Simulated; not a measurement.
# Pd4Ga4, r2SCAN with spin-orbit coupling: a self-consistent calculation at fixed positions

Program: an electronic-structure code (development build), plane waves with its own PAW datasets. The cell is strained, with displaced atoms. It was generated, and needn't be a real material.

## Input

Lengths are in Å, energies in eV and positions fractional. Keys for the starting density, mixing and convergence are left out.

```yaml
crystal:
  lattice:
    - [4.892168, 0.036416, 0.131728]
    - [0.036416, 4.783293, -0.008637]
    - [0.131728, -0.008637, 4.794417]
  atoms:
    - { symbol: Pd, position: [0.382104, 0.382368, 0.388693], spin: 1, spin_axis: [0.02746, -0.0018, 0.99962] }
    - { symbol: Pd, position: [0.122404, 0.599732, 0.87898], spin: 1, spin_axis: [0.02746, -0.0018, 0.99962] }
    - { symbol: Pd, position: [0.901117, 0.120627, 0.613105], spin: 1, spin_axis: [0.02746, -0.0018, 0.99962] }
    - { symbol: Pd, position: [0.601548, 0.901846, 0.130172], spin: 1, spin_axis: [0.02746, -0.0018, 0.99962] }
    - { symbol: Ga, position: [0.08451, 0.093177, 0.102465] }
    - { symbol: Ga, position: [0.385671, 0.908375, 0.603223] }
    - { symbol: Ga, position: [0.584032, 0.404509, 0.926954] }
    - { symbol: Ga, position: [0.907483, 0.58681, 0.418232] }
kpoints:
  mp_grid: { grid: [4, 4, 4], shift: [0.0, 0.5, 0.0] }
magnetization:
  noncollinear: true
  spin_orbit: true
scf:
  occupations: { method: fermi_dirac }
hamiltonian:
  pseudopotentials: { kind: paw_fr }
  xc: r2scan
basis:
  ecutwfc: 500
```

## Result

- Free energy: -43069.7181 eV per cell, -5383.7148 eV per atom (its zero depends on the PAW datasets)
- Energy extrapolated to zero smearing: -43069.6841 eV per cell
- Valence electrons: 124
- k-points at the start of the run: 64
- Spin: spinor wavefunctions, with every site's spin moment under 0.01 μB

Electrons near each atom are the smooth valence density's integral over a sphere (radii in Å: Pd 1.40, Ga 1.40). The spheres may overlap, only waves up to 11 Å⁻¹ are summed, and the values aren't ionic charges.

| Atom | Electrons |
|---|---|
| Pd 1 | 17.66 |
| Pd 2 | 17.64 |
| Pd 3 | 17.64 |
| Pd 4 | 17.60 |
| Ga 5 | 12.34 |
| Ga 6 | 12.44 |
| Ga 7 | 12.42 |
| Ga 8 | 12.35 |

Long-wave Fourier components of the smooth valence density, as the integral over the cell of the density times exp(-iG·r), in electrons:

| h k l | d, Å | Re | Im |
|---|---|---|---|
| 1 0 0 | 4.886 | 0.75 | -4.16 |
| 0 0 1 | 4.789 | -1.42 | -0.98 |
| 0 1 0 | 4.783 | -0.19 | -3.55 |
| 1 0 1 | 3.517 | -0.46 | 10.5 |
| 1 1 0 | 3.444 | 0.42 | 6.27 |
| 1 -1 0 | 3.392 | -1.34 | 8.18 |
| 0 1 -1 | 3.391 | 0.94 | 7.98 |
| 0 1 1 | 3.377 | -1.25 | 3.92 |
| 1 0 -1 | 3.331 | -5.68 | -8.78 |
| 1 1 1 | 2.844 | 3.10 | 19.9 |
| 1 -1 1 | 2.823 | 0.41 | -16.6 |
| 1 1 -1 | 2.751 | 1.89 | -15.3 |
| 1 -1 -1 | 2.716 | 0.29 | 18.5 |
| 2 0 0 | 2.443 | 19.1 | 1.20 |

This state isn't known to be the ground state.
